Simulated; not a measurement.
# HoCl2K, PBE +U with spin-orbit coupling: a self-consistent calculation at fixed positions

Program: an electronic-structure code (development build), plane waves with its own PAW datasets. The cell is a known structure type with other elements put in, at an estimated volume. It was generated, and needn't be a real material.

## Input

Lengths are in Å, energies in eV and positions fractional. Keys for the starting density, mixing and convergence are left out.

```yaml
crystal:
  lattice:
    - [2.163656, 3.747558, 0.0]
    - [-2.163656, 3.747558, 0.0]
    - [0.0, -2.498372, 7.699737]
  atoms:
    - { symbol: Ho, position: [0.0, 0.0, 0.0], spin: 4, spin_axis: [0.5, 0.86603, 0.0] }
    - { symbol: Cl, position: [0.26155, 0.26155, 0.78465] }
    - { symbol: Cl, position: [0.73845, 0.73845, 0.21535] }
    - { symbol: K, position: [0.5, 0.5, 0.5] }
kpoints:
  mp_grid: { grid: [5, 5, 3], shift: [0.5, 0.5, 0.5] }
magnetization:
  noncollinear: true
  spin_orbit: true
scf:
  occupations: { method: fermi_dirac }
hamiltonian:
  pseudopotentials: { kind: paw_fr }
  xc: pbe
  hubbard:
    projectors: all-electron-ortho-atomic
    sites: [{ species: Ho, l: f, u_eff: 4.04 }]
basis:
  ecutwfc: 420
```

## Result

- Free energy: -15035.1275 eV per cell, -3758.7819 eV per atom (its zero depends on the PAW datasets)
- Energy extrapolated to zero smearing: -15035.0904 eV per cell
- Valence electrons: 44
- k-points at the start of the run: 38
- Spin: spinor wavefunctions
- Total spin moment of the cell: about (1.6, 2.6, -0.5) μB

Electrons near each atom are the smooth valence density's integral over a sphere (radii in Å: Ho 1.40, Cl 1.28, K 1.40). The spheres may overlap, only waves up to 11 Å⁻¹ are summed, and the values aren't ionic charges. The spin moments are the program's own, under a smooth weight round each atom that overlaps its neighbours', so an atom can show some of a neighbour's spin and they needn't add up to the total.

| Atom | Electrons | Spin moment (x, y, z), μB |
|---|---|---|
| Ho 1 | 18.93 | 1.37, 2.29, -0.45 |
| Cl 2 | 6.21 | 0.01, 0.01, 0.00 |
| Cl 3 | 6.21 | 0.01, 0.01, 0.00 |
| K 4 | 7.82 | 0.01, 0.01, 0.00 |

Eigenvalues of the Hubbard occupation matrices (spin and orbital together):

- Ho 1 4f: 0.00 0.00 0.00 0.99 0.99 0.99 0.99 1.00 1.00 1.00 1.00 1.00 1.00 1.00

Long-wave Fourier components of the smooth valence density, as its integral over the cell times exp(-iG·r), in electrons:

| h k l | d, Å | Re | Im |
|---|---|---|---|
| 0 0 1 | 7.700 | 14.0 | 0.00 |
| 0 0 2 | 3.850 | 13.3 | 0.00 |
| 0 1 0 | 3.699 | 8.86 | 0.00 |
| 1 0 0 | 3.699 | 8.86 | 0.00 |
| 1 1 -1 | 3.699 | 8.86 | 0.00 |
| 0 1 -1 | 3.565 | 12.3 | 0.00 |
| 1 0 -1 | 3.565 | 12.3 | 0.00 |
| 1 1 0 | 3.565 | 12.3 | 0.00 |
| 0 1 1 | 3.144 | 26.6 | 0.00 |
| 1 0 1 | 3.144 | 26.6 | 0.00 |
| 1 1 -2 | 3.144 | 26.6 | 0.00 |
| 0 1 -2 | 2.910 | 6.15 | 0.00 |
| 1 0 -2 | 2.910 | 6.15 | 0.00 |
| 1 1 1 | 2.910 | 6.15 | 0.00 |

This state isn't known to be the ground state. An open f shell has many self-consistent states, and a run often ends in a higher one.
